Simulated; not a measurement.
# BrCsBi2O4, a composed functional: a self-consistent calculation at fixed positions

Program: an electronic-structure code (development build), plane waves with its own PAW datasets. The cell is a known structure type with other elements put in, then strained and with its atoms displaced. It was generated, and needn't be a real material.

## Input

Lengths are in Å, energies in eV and positions fractional. Keys for the starting density, mixing and convergence are left out.

```yaml
crystal:
  lattice:
    - [4.186261, 0.094212, 0.086413]
    - [0.094212, 4.165187, -0.039379]
    - [0.203275, -0.092633, 9.545741]
  atoms:
    - { symbol: Br, position: [0.943048, 0.009994, 0.497465] }
    - { symbol: Cs, position: [0.008774, 0.023529, 0.988938] }
    - { symbol: Bi, position: [0.526605, 0.472485, 0.726496] }
    - { symbol: Bi, position: [0.547699, 0.520525, 0.286461] }
    - { symbol: O, position: [0.528823, 0.955669, 0.865208] }
    - { symbol: O, position: [0.982383, 0.505016, 0.826276] }
    - { symbol: O, position: [0.48075, 0.023807, 0.168953] }
    - { symbol: O, position: [0.046515, 0.50209, 0.161292] }
kpoints:
  mp_grid: { grid: [3, 3, 1], shift: [0, 0, 0] }
magnetization:
  spin_polarized: false
scf:
  occupations: { method: fermi_dirac, width: 0.0108 }
hamiltonian:
  pseudopotentials: { kind: paw }
  xc:
    exchange: pbe
    correlation: pbe
    exx: { coeff: 0.483, omega: 0.335 }
basis:
  ecutwfc: 420
```

## Result

The hybrid ran on the mesh above. Its free energy and density were then corrected to a 4×4×2 mesh, by adding the change that a PBE run showed between the two meshes.

- Free energy: -35532.2212 eV per cell, -4441.5277 eV per atom (its zero depends on the PAW datasets)
- Valence electrons: 70
- k-points at the start of the run: 5
- Spin: not polarised

Electrons near each atom are the smooth valence density's integral over a sphere (radii in Å: Br 1.40, Cs 1.40, Bi 1.40, O 0.95). The spheres may overlap, only waves up to 11 Å⁻¹ are summed, and the values aren't ionic charges.

| Atom | Electrons |
|---|---|
| Br 1 | 6.07 |
| Cs 2 | 6.67 |
| Bi 3 | 12.47 |
| Bi 4 | 12.42 |
| O 5 | 5.51 |
| O 6 | 5.64 |
| O 7 | 5.51 |
| O 8 | 5.52 |

Long-wave Fourier components of the smooth valence density, as its integral over the cell times exp(-iG·r), in electrons:

| h k l | d, Å | Re | Im |
|---|---|---|---|
| 0 0 1 | 9.538 | 8.98 | 0.10 |
| 0 0 2 | 4.769 | -19.0 | 2.87 |
| 1 0 0 | 4.180 | -10.5 | 5.39 |
| 0 1 0 | 4.161 | -11.1 | -0.56 |
| 1 0 1 | 3.890 | 1.58 | -1.86 |
| 0 1 -1 | 3.843 | 3.41 | 1.16 |
| 0 1 1 | 3.786 | 5.52 | -0.63 |
| 1 0 -1 | 3.770 | 5.05 | -3.68 |
| 1 0 2 | 3.212 | 16.0 | -3.36 |
| 0 0 3 | 3.179 | -8.84 | 1.15 |
| 0 1 -2 | 3.168 | 25.9 | -0.25 |
| 0 1 2 | 3.104 | 20.0 | -0.02 |
| 1 0 -2 | 3.079 | 22.1 | -0.60 |
| 1 1 0 | 3.019 | 2.71 | -2.23 |

This state isn't known to be the ground state.
